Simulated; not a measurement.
# IBi2LaO4, r2SCAN: a self-consistent calculation at fixed positions

Program: an electronic-structure code (development build), plane waves with its own PAW datasets. The cell is a known structure type with other elements put in, at an estimated volume. It was generated, and needn't be a real material.

## Input

Lengths are in Å, energies in eV and positions fractional. Keys for the starting density, mixing and convergence are left out.

```yaml
crystal:
  lattice:
    - [3.998651, 0.0, 0.0]
    - [0.0, 3.998651, 0.0]
    - [0.0, 0.0, 9.408288]
  atoms:
    - { symbol: I, position: [0.0, 0.0, 0.5] }
    - { symbol: Bi, position: [0.5, 0.5, 0.7257] }
    - { symbol: Bi, position: [0.5, 0.5, 0.2743] }
    - { symbol: La, position: [0.0, 0.0, 0.0] }
    - { symbol: O, position: [0.5, 0.0, 0.847] }
    - { symbol: O, position: [0.0, 0.5, 0.847] }
    - { symbol: O, position: [0.5, 0.0, 0.153] }
    - { symbol: O, position: [0.0, 0.5, 0.153] }
kpoints:
  mp_grid: { grid: [5, 5, 2], shift: [0.0, 0.0, 0.0] }
magnetization:
  spin_polarized: false
scf:
  occupations: { method: gaussian, width: 0.1366 }
  lower_state_search: "off"
hamiltonian:
  pseudopotentials: { kind: paw }
  xc: r2scan
basis:
  ecutwfc: 500
```

## Result

- Free energy: -40894.8769 eV per cell, -5111.8596 eV per atom (its zero depends on the PAW datasets)
- Energy extrapolated to zero smearing: -40894.8769 eV per cell
- Valence electrons: 82
- k-points at the start of the run: 12
- Spin: not polarised

Electrons near each atom are the smooth valence density's integral over a sphere (radii in Å: I 1.40, Bi 1.40, La 1.40, O 0.95). The spheres may overlap, only waves up to 11 Å⁻¹ are summed, and the values aren't ionic charges.

| Atom | Electrons |
|---|---|
| I 1 | 15.16 |
| Bi 2 | 12.61 |
| Bi 3 | 12.61 |
| La 4 | 8.26 |
| O 5 | 5.69 |
| O 6 | 5.69 |
| O 7 | 5.69 |
| O 8 | 5.69 |

Long-wave Fourier components of the smooth valence density, as its integral over the cell times exp(-iG·r), in electrons:

| h k l | d, Å | Re | Im |
|---|---|---|---|
| 0 0 1 | 9.408 | 3.01 | 0.00 |
| 0 0 2 | 4.704 | -8.10 | 0.00 |
| 0 1 0 | 3.999 | -1.37 | 0.00 |
| 1 0 0 | 3.999 | -1.37 | 0.00 |
| 0 1 1 | 3.680 | -3.37 | 0.00 |
| 0 1 -1 | 3.680 | -3.37 | 0.00 |
| 1 0 1 | 3.680 | -3.37 | 0.00 |
| 1 0 -1 | 3.680 | -3.37 | 0.00 |
| 0 0 3 | 3.136 | -17.0 | 0.00 |
| 0 1 2 | 3.047 | 29.6 | 0.00 |
| 0 1 -2 | 3.047 | 29.6 | 0.00 |
| 1 0 2 | 3.047 | 29.6 | 0.00 |
| 1 0 -2 | 3.047 | 29.6 | 0.00 |
| 1 1 0 | 2.828 | 10.4 | 0.00 |

This state isn't known to be the ground state.
